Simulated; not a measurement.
# Cd2H4O4Ir, PBE: a self-consistent calculation at fixed positions

Program: an electronic-structure code (development build), plane waves with its own PAW datasets. The cell is a crystal's, with a point defect. It was generated, and needn't be a real material.

## Input

Lengths are in Å, energies in eV and positions fractional. Keys for the starting density, mixing and convergence are left out.

```yaml
crystal:
  lattice:
    - [-0.053006, 0.052064, 3.480396]
    - [5.875517, -0.139152, 0.067689]
    - [2.785678, 5.048683, 1.848917]
  atoms:
    - { symbol: Cd, position: [0.860718, 0.83563, 0.319552] }
    - { symbol: Cd, position: [0.127929, 0.153343, 0.712477] }
    - { symbol: H, position: [0.178202, 0.662483, 0.66831] }
    - { symbol: H, position: [0.821851, 0.339326, 0.328863] }
    - { symbol: H, position: [0.792322, 0.498382, 0.001769] }
    - { symbol: O, position: [0.467705, 0.108096, 0.010097] }
    - { symbol: O, position: [0.213626, 0.607551, 0.553674] }
    - { symbol: O, position: [0.800784, 0.155337, 0.45287] }
    - { symbol: H, position: [0.266432, 0.676095, 0.011342] }
    - { symbol: O, position: [0.958116, 0.693701, 0.990497] }
    - { symbol: Ir, position: [0.191006, 0.348598, 0.126783] }
kpoints:
  mp_grid: { grid: [6, 4, 4], shift: [0.5, 0.0, 0.0] }
magnetization:
  spin_polarized: false
scf:
  occupations: { method: fermi_dirac }
  lower_state_search: "off"
hamiltonian:
  pseudopotentials: { kind: paw }
  xc: pbe
basis:
  ecutwfc: 420
```

## Result

- Free energy: -30766.4057 eV per cell, -2796.9460 eV per atom (its zero depends on the PAW datasets)
- Energy extrapolated to zero smearing: -30766.3494 eV per cell
- Valence electrons: 85
- k-points at the start of the run: 48
- Spin: not polarised

Electrons near each atom are the smooth valence density's integral over a sphere (radii in Å: Cd 1.40, H 0.66, O 0.95, Ir 1.40). The spheres may overlap, only waves up to 11 Å⁻¹ are summed, and the values aren't ionic charges.

| Atom | Electrons |
|---|---|
| Cd 1 | 18.77 |
| Cd 2 | 18.70 |
| H 3 | 1.39 |
| H 4 | 1.26 |
| H 5 | 0.70 |
| O 6 | 5.62 |
| O 7 | 5.93 |
| O 8 | 5.99 |
| H 9 | 0.85 |
| O 10 | 5.79 |
| Ir 11 | 16.98 |

Long-wave Fourier components of the smooth valence density, as its integral over the cell times exp(-iG·r), in electrons:

| h k l | d, Å | Re | Im |
|---|---|---|---|
| 0 1 0 | 5.194 | 9.55 | -9.53 |
| 0 0 1 | 5.086 | -0.07 | -8.72 |
| 0 1 1 | 4.982 | 5.87 | -2.74 |
| 1 0 1 | 3.323 | 10.2 | -9.80 |
| 1 0 0 | 3.263 | 25.8 | -9.22 |
| 0 1 -1 | 2.999 | -18.7 | -8.60 |
| 1 -1 0 | 2.997 | 20.8 | 6.66 |
| 1 1 1 | 2.990 | 7.72 | 7.41 |
| 0 2 1 | 2.935 | 30.6 | 8.99 |
| 0 1 2 | 2.877 | -27.6 | 13.8 |
| 1 -1 1 | 2.641 | -0.52 | -10.1 |
| 0 2 0 | 2.597 | -15.7 | -7.04 |
| 1 1 2 | 2.579 | -6.12 | 18.8 |
| 1 1 0 | 2.576 | -13.9 | 11.1 |

This state isn't known to be the ground state.
